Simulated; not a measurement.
# Sb2Na6, ωPBEh: a self-consistent calculation at fixed positions

Program: an electronic-structure code (development build), plane waves with its own PAW datasets. The cell matches entry 1010292 of the Crystallography Open Database, at 0.987 times its volume per atom.

## Input

Lengths are in Å, energies in eV and positions fractional. Keys for the starting density, mixing and convergence are left out.

```yaml
crystal:
  lattice:
    - [5.33219, 0.0, 0.0]
    - [-2.666095, 4.617816, 0.0]
    - [0.0, 0.0, 9.455551]
  atoms:
    - { symbol: Sb, position: [0.3333, 0.6667, 0.25] }
    - { symbol: Sb, position: [0.6666, 0.3333, 0.75] }
    - { symbol: Na, position: [0.0, 0.0, 0.25] }
    - { symbol: Na, position: [0.0, 0.0, 0.75] }
    - { symbol: Na, position: [0.3333, 0.6667, 0.583] }
    - { symbol: Na, position: [0.6666, 0.3333, 0.083] }
    - { symbol: Na, position: [0.3333, 0.6667, 0.917] }
    - { symbol: Na, position: [0.6667, 0.3334, 0.417] }
kpoints:
  mp_grid: { grid: [3, 3, 1], shift: [0, 0, 0] }
magnetization:
  spin_polarized: false
scf:
  occupations: { method: fermi_dirac }
hamiltonian:
  pseudopotentials: { kind: paw }
  xc: wpbeh
basis:
  ecutwfc: 420
```

## Result

The hybrid ran on the mesh above. Its free energy and density were then corrected to a 4×4×2 mesh, by adding the change that a PBE run showed between the two meshes.

- Free energy: -21897.3024 eV per cell, -2737.1628 eV per atom (its zero depends on the PAW datasets)
- Valence electrons: 84
- k-points at the start of the run: 5
- Spin: not polarised

Electrons near each atom are the smooth valence density's integral over a sphere (radii in Å: Sb 1.40, Na 1.40). The spheres may overlap, only waves up to 11 Å⁻¹ are summed, and the values aren't ionic charges.

| Atom | Electrons |
|---|---|
| Sb 1 | 13.15 |
| Sb 2 | 13.15 |
| Na 3 | 8.30 |
| Na 4 | 8.30 |
| Na 5 | 8.24 |
| Na 6 | 8.24 |
| Na 7 | 8.24 |
| Na 8 | 8.24 |

Long-wave Fourier components of the smooth valence density, as its integral over the cell times exp(-iG·r), in electrons:

| h k l | d, Å | Re | Im |
|---|---|---|---|
| 0 0 2 | 4.728 | -24.1 | 0.00 |
| 0 1 0 | 4.618 | -12.0 | 0.00 |
| 1 0 0 | 4.618 | -12.0 | -0.01 |
| 1 -1 0 | 4.618 | -12.0 | -0.01 |
| 0 1 1 | 4.149 | 6.71 | 0.00 |
| 0 1 -1 | 4.149 | -6.71 | 0.00 |
| 1 0 1 | 4.149 | -6.71 | -0.01 |
| 1 0 -1 | 4.149 | 6.70 | 0.00 |
| 1 -1 1 | 4.149 | 6.71 | 0.00 |
| 1 -1 -1 | 4.149 | -6.71 | 0.00 |
| 0 1 2 | 3.304 | -11.2 | 0.00 |
| 0 1 -2 | 3.304 | -11.2 | 0.00 |
| 1 0 2 | 3.304 | -11.2 | 0.01 |
| 1 0 -2 | 3.304 | -11.2 | 0.00 |

This state isn't known to be the ground state.
